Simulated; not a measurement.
# Na2SbMnO6, BLYP: a self-consistent calculation at fixed positions

Program: an electronic-structure code (development build), plane waves with its own PAW datasets. The cell is a known structure type with other elements put in, then strained and with its atoms displaced. It was generated, and needn't be a real material.

## Input

Lengths are in Å, energies in eV and positions fractional. Keys for the starting density, mixing and convergence are left out.

```yaml
crystal:
  lattice:
    - [0.238126, 5.291245, -0.061537]
    - [5.186018, 0.238126, 0.021933]
    - [2.696118, 2.809446, -3.852217]
  atoms:
    - { symbol: Na, position: [0.268072, 0.746446, 0.473006] }
    - { symbol: Na, position: [0.794299, 0.222001, 0.485676] }
    - { symbol: Sb, position: [0.993359, 0.016224, 0.968516] }
    - { symbol: Mn, position: [0.487153, 0.479699, 0.009969] }
    - { symbol: O, position: [0.78201, 0.77997, 0.456939] }
    - { symbol: O, position: [0.280586, 0.221111, 0.527507] }
    - { symbol: O, position: [0.264002, 0.298584, 0.920547] }
    - { symbol: O, position: [0.254211, 0.772127, 0.955581] }
    - { symbol: O, position: [0.81307, 0.751406, 0.954838] }
    - { symbol: O, position: [0.791882, 0.249905, 0.954745] }
kpoints:
  mp_grid: { grid: [4, 4, 5], shift: [0.0, 0.0, 0.0] }
magnetization:
  spin_polarized: false
scf:
  occupations: { method: fermi_dirac, width: 0.0685 }
  lower_state_search: "off"
hamiltonian:
  pseudopotentials: { kind: paw }
  xc: blyp
basis:
  ecutwfc: 420
```

## Result

- Free energy: -16792.8186 eV per cell, -1679.2819 eV per atom (its zero depends on the PAW datasets)
- Energy extrapolated to zero smearing: -16792.7541 eV per cell
- Valence electrons: 84
- k-points at the start of the run: 42
- Spin: not polarised

Electrons near each atom are the smooth valence density's integral over a sphere (radii in Å: Na 1.40, Sb 1.40, Mn 1.40, O 0.95). The spheres may overlap, only waves up to 11 Å⁻¹ are summed, and the values aren't ionic charges.

| Atom | Electrons |
|---|---|
| Na 1 | 8.36 |
| Na 2 | 8.34 |
| Sb 3 | 16.79 |
| Mn 4 | 15.08 |
| O 5 | 5.73 |
| O 6 | 5.88 |
| O 7 | 5.69 |
| O 8 | 5.82 |
| O 9 | 5.81 |
| O 10 | 6.19 |

Long-wave Fourier components of the smooth valence density, as its integral over the cell times exp(-iG·r), in electrons:

| h k l | d, Å | Re | Im |
|---|---|---|---|
| 1 0 1 | 4.394 | 2.99 | 2.80 |
| 0 1 0 | 4.306 | 1.21 | -2.29 |
| 1 0 0 | 4.297 | 3.04 | -1.21 |
| 0 1 1 | 4.266 | -0.98 | 0.17 |
| 1 1 1 | 3.872 | 17.2 | 1.84 |
| 0 0 1 | 3.832 | 16.4 | 5.62 |
| 1 -1 0 | 3.535 | 16.7 | 3.03 |
| 1 1 2 | 2.737 | 21.9 | 6.19 |
| 1 1 0 | 2.710 | 22.4 | 3.50 |
| 2 0 1 | 2.637 | 20.8 | -1.93 |
| 1 -1 1 | 2.628 | 20.5 | 1.26 |
| 0 2 1 | 2.585 | 20.6 | 4.26 |
| 1 -1 -1 | 2.569 | 19.8 | -4.16 |
| 2 1 2 | 2.337 | 0.26 | 0.55 |

This state isn't known to be the ground state.
